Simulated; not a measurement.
# VKF3, HSE06: a self-consistent calculation at fixed positions

Program: an electronic-structure code (development build), plane waves with its own PAW datasets. The cell is a known structure type with other elements put in, at an estimated volume. It was generated, and needn't be a real material.

## Input

Lengths are in Å, energies in eV and positions fractional. Keys for the starting density, mixing and convergence are left out.

```yaml
crystal:
  lattice:
    - [4.14749345, 0.0, 0.0]
    - [0.0, 4.14749345, 0.0]
    - [0.0, 0.0, 4.14749345]
  atoms:
    - { symbol: V, position: [0.0, 0.0, 0.0] }
    - { symbol: K, position: [0.5, 0.5, 0.5] }
    - { symbol: F, position: [0.5, 0.0, 0.0] }
    - { symbol: F, position: [0.0, 0.5, 0.0] }
    - { symbol: F, position: [0.0, 0.0, 0.5] }
kpoints:
  mp_grid: { grid: [3, 3, 3], shift: [0, 0, 0] }
magnetization:
  spin_polarized: false
scf:
  occupations: { method: fermi_dirac }
hamiltonian:
  pseudopotentials: { kind: paw }
  xc: hse06
basis:
  ecutwfc: 420
```

## Result

The hybrid ran on the mesh above. Its free energy and density were then corrected to a 4×4×4 mesh, by adding the change that a PBE run showed between the two meshes.

- Free energy: -6877.1521 eV per cell, -1375.4304 eV per atom (its zero depends on the PAW datasets)
- Valence electrons: 43
- k-points at the start of the run: 4
- Spin: not polarised

Electrons near each atom are the smooth valence density's integral over a sphere (radii in Å: V 1.40, K 1.40, F 0.96). The spheres may overlap, only waves up to 11 Å⁻¹ are summed, and the values aren't ionic charges.

| Atom | Electrons |
|---|---|
| V 1 | 12.28 |
| K 2 | 7.83 |
| F 3 | 6.76 |
| F 4 | 6.76 |
| F 5 | 6.76 |

Long-wave Fourier components of the smooth valence density, as its integral over the cell times exp(-iG·r), in electrons:

| h k l | d, Å | Re | Im |
|---|---|---|---|
| 0 0 1 | 4.147 | 9.84 | 0.00 |
| 0 1 0 | 4.147 | 9.84 | 0.00 |
| 1 0 0 | 4.147 | 9.84 | 0.00 |
| 0 1 1 | 2.933 | 7.70 | 0.00 |
| 0 1 -1 | 2.933 | 7.70 | 0.00 |
| 1 0 1 | 2.933 | 7.70 | 0.00 |
| 1 0 -1 | 2.933 | 7.70 | 0.00 |
| 1 1 0 | 2.933 | 7.70 | 0.00 |
| 1 -1 0 | 2.933 | 7.70 | 0.00 |
| 1 1 1 | 2.395 | -11.2 | 0.00 |
| 1 1 -1 | 2.395 | -11.2 | 0.00 |
| 1 -1 1 | 2.395 | -11.2 | 0.00 |
| 1 -1 -1 | 2.395 | -11.2 | 0.00 |
| 0 0 2 | 2.074 | 21.6 | 0.00 |

This state isn't known to be the ground state.
